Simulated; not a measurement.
# Si6Nd, a composed functional: a self-consistent calculation at fixed positions

Program: an electronic-structure code (development build), plane waves with its own PAW datasets. The cell is a known structure type with other elements put in, at an estimated volume. It was generated, and needn't be a real material.

## Input

Lengths are in Å, energies in eV and positions fractional. Keys for the starting density, mixing and convergence are left out.

```yaml
crystal:
  lattice:
    - [4.943449, 0.0, 0.0]
    - [0.0, 4.943449, 0.0]
    - [0.0, 0.0, 4.943449]
  atoms:
    - { symbol: Si, position: [0.197, 0.5, 0.5] }
    - { symbol: Si, position: [0.5, 0.197, 0.5] }
    - { symbol: Si, position: [0.803, 0.5, 0.5] }
    - { symbol: Si, position: [0.5, 0.803, 0.5] }
    - { symbol: Si, position: [0.5, 0.5, 0.197] }
    - { symbol: Si, position: [0.5, 0.5, 0.803] }
    - { symbol: Nd, position: [0.0, 0.0, 0.0] }
kpoints:
  mp_grid: { grid: [4, 4, 4], shift: [0.0, 0.0, 0.0] }
magnetization:
  spin_polarized: false
scf:
  occupations: { method: tetrahedron }
  lower_state_search: "off"
hamiltonian:
  pseudopotentials: { kind: paw }
  xc: { exchange: { rpw86: 0.55, b88: 0.45 }, correlation: lda }
basis:
  ecutwfc: 420
```

## Result

- Free energy: -11375.4030 eV per cell, -1625.0576 eV per atom (its zero depends on the PAW datasets)
- Valence electrons: 38
- k-points at the start of the run: 10
- Spin: not polarised

Electrons near each atom are the smooth valence density's integral over a sphere (radii in Å: Si 1.40, Nd 1.40). The spheres may overlap, only waves up to 11 Å⁻¹ are summed, and the values aren't ionic charges.

| Atom | Electrons |
|---|---|
| Si 1 | 4.87 |
| Si 2 | 4.87 |
| Si 3 | 4.87 |
| Si 4 | 4.87 |
| Si 5 | 4.87 |
| Si 6 | 4.87 |
| Nd 7 | 11.51 |

Long-wave Fourier components of the smooth valence density, as its integral over the cell times exp(-iG·r), in electrons:

| h k l | d, Å | Re | Im |
|---|---|---|---|
| 0 0 1 | 4.943 | 1.44 | 0.00 |
| 0 1 0 | 4.943 | 1.44 | 0.00 |
| 1 0 0 | 4.943 | 1.44 | 0.00 |
| 0 1 1 | 3.495 | 8.96 | 0.00 |
| 0 1 -1 | 3.495 | 8.96 | 0.00 |
| 1 0 1 | 3.495 | 8.96 | 0.00 |
| 1 0 -1 | 3.495 | 8.96 | 0.00 |
| 1 1 0 | 3.495 | 8.96 | 0.00 |
| 1 -1 0 | 3.495 | 8.96 | 0.00 |
| 1 1 1 | 2.854 | 8.15 | 0.00 |
| 1 1 -1 | 2.854 | 8.15 | 0.00 |
| 1 -1 1 | 2.854 | 8.15 | 0.00 |
| 1 -1 -1 | 2.854 | 8.15 | 0.00 |
| 0 0 2 | 2.472 | 6.72 | 0.00 |

A later search on this cell and these settings reached a state 2.8 meV per atom lower, so the state above isn't the ground state.
